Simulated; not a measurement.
# Ir2C2Ni6, a composed functional: a self-consistent calculation at fixed positions

Program: an electronic-structure code (development build), plane waves with its own PAW datasets. The cell is a slab in vacuum. It was generated, and needn't be a real material.

## Input

Lengths are in Å, energies in eV and positions fractional. Keys for the starting density, mixing and convergence are left out.

```yaml
crystal:
  lattice:
    - [3.813256, 0.0, 0.0]
    - [-0.156736, -3.732981, 0.0]
    - [0.0, 0.0, 17.766035]
  atoms:
    - { symbol: Ir, position: [0.024315, 0.030593, 0.163144] }
    - { symbol: Ir, position: [0.019609, 0.096042, 0.396921] }
    - { symbol: C, position: [0.533863, 0.562799, 0.061829] }
    - { symbol: C, position: [0.534541, 0.52149, 0.275392] }
    - { symbol: Ni, position: [0.526171, 0.472901, 0.163008] }
    - { symbol: Ni, position: [0.494979, 0.567884, 0.393213] }
    - { symbol: Ni, position: [0.533923, 0.980577, 0.052591] }
    - { symbol: Ni, position: [0.536124, 0.075127, 0.281476] }
    - { symbol: Ni, position: [0.030844, 0.529297, 0.056756] }
    - { symbol: Ni, position: [0.997831, 0.559571, 0.270845] }
kpoints:
  mp_grid: { grid: [5, 5, 1], shift: [0.0, 0.0, 0.0] }
magnetization:
  spin_polarized: false
scf:
  occupations: { method: gaussian, width: 0.147 }
  lower_state_search: "off"
hamiltonian:
  pseudopotentials: { kind: paw }
  xc: { exchange: r2scan, correlation: pbesol }
basis:
  ecutwfc: 500
```

## Result

- Free energy: -59518.1718 eV per cell, -5951.8172 eV per atom (its zero depends on the PAW datasets)
- Energy extrapolated to zero smearing: -59518.0989 eV per cell
- Valence electrons: 150
- k-points at the start of the run: 13
- Spin: not polarised

Electrons near each atom are the smooth valence density's integral over a sphere (radii in Å: Ir 1.40, C 1.06, Ni 1.38). The spheres may overlap, only waves up to 11 Å⁻¹ are summed, and the values aren't ionic charges.

| Atom | Electrons |
|---|---|
| Ir 1 | 15.89 |
| Ir 2 | 15.65 |
| C 3 | 4.44 |
| C 4 | 4.26 |
| Ni 5 | 18.28 |
| Ni 6 | 17.48 |
| Ni 7 | 18.36 |
| Ni 8 | 18.35 |
| Ni 9 | 18.04 |
| Ni 10 | 18.17 |

Long-wave Fourier components of the smooth valence density, as its integral over the cell times exp(-iG·r), in electrons:

| h k l | d, Å | Re | Im |
|---|---|---|---|
| 0 0 1 | 17.766 | 21.4 | -103 |
| 0 0 2 | 8.883 | -13.9 | -9.59 |
| 0 0 3 | 5.922 | 16.9 | -30.2 |
| 0 0 4 | 4.441 | -8.77 | -17.3 |
| 1 0 0 | 3.810 | -10.9 | 3.75 |
| 0 1 0 | 3.733 | -12.5 | -0.73 |
| 1 0 1 | 3.725 | 3.12 | 9.27 |
| 1 0 -1 | 3.725 | -4.25 | -5.44 |
| 0 1 1 | 3.653 | -4.48 | 13.7 |
| 0 1 -1 | 3.653 | 2.03 | -5.86 |
| 0 0 5 | 3.553 | 7.82 | -24.6 |
| 1 0 2 | 3.501 | 1.69 | -5.64 |
| 1 0 -2 | 3.501 | -0.98 | -2.03 |
| 0 1 2 | 3.441 | 4.25 | 8.39 |

This state isn't known to be the ground state.
